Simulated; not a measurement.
# AuZr2, r2SCAN: a self-consistent calculation at fixed positions

Program: an electronic-structure code (development build), plane waves with its own PAW datasets. The cell is a crystal's, with a point defect. It was generated, and needn't be a real material.

## Input

Lengths are in Å, energies in eV and positions fractional. Keys for the starting density, mixing and convergence are left out.

```yaml
crystal:
  lattice:
    - [-0.022501, 3.307845, -0.014317]
    - [3.28759, -0.022501, 0.003238]
    - [1.626854, 1.667831, -5.78168]
  atoms:
    - { symbol: Au, position: [0.297961, 0.394711, 0.324595] }
    - { symbol: Zr, position: [0.604002, 0.674211, 0.685529] }
    - { symbol: Zr, position: [0.977538, 0.003955, 0.018382] }
kpoints:
  mp_grid: { grid: [6, 6, 3], shift: [0.5, 0.5, 0.5] }
magnetization:
  spin_polarized: false
scf:
  occupations: { method: fermi_dirac }
  lower_state_search: "off"
hamiltonian:
  pseudopotentials: { kind: paw }
  xc: r2scan
basis:
  ecutwfc: 500
```

## Result

- Free energy: -21554.6945 eV per cell, -7184.8982 eV per atom (its zero depends on the PAW datasets)
- Energy extrapolated to zero smearing: -21554.6665 eV per cell
- Valence electrons: 43
- k-points at the start of the run: 54
- Spin: not polarised

Electrons near each atom are the smooth valence density's integral over a sphere (radii in Å: Au 1.40, Zr 1.40). The spheres may overlap, only waves up to 11 Å⁻¹ are summed, and the values aren't ionic charges.

| Atom | Electrons |
|---|---|
| Au 1 | 17.96 |
| Zr 2 | 10.00 |
| Zr 3 | 10.07 |

Long-wave Fourier components of the smooth valence density, as its integral over the cell times exp(-iG·r), in electrons:

| h k l | d, Å | Re | Im |
|---|---|---|---|
| 0 0 1 | 5.776 | -1.63 | -6.93 |
| 1 0 1 | 3.187 | -4.15 | 2.70 |
| 1 0 0 | 3.172 | -2.42 | -7.13 |
| 0 1 0 | 3.163 | -6.34 | -2.18 |
| 0 1 1 | 3.160 | -0.12 | 6.42 |
| 0 0 2 | 2.888 | -5.18 | 3.89 |
| 1 0 2 | 2.520 | 18.5 | 3.50 |
| 0 1 -1 | 2.502 | 17.9 | -3.40 |
| 1 0 -1 | 2.498 | 18.0 | 5.02 |
| 0 1 2 | 2.498 | 18.1 | -5.09 |
| 1 -1 0 | 2.348 | 15.2 | 7.57 |
| 1 1 1 | 2.316 | 16.8 | -0.03 |
| 1 -1 1 | 2.181 | 2.02 | -5.38 |
| 1 -1 -1 | 2.169 | -3.45 | 1.18 |

This state isn't known to be the ground state.
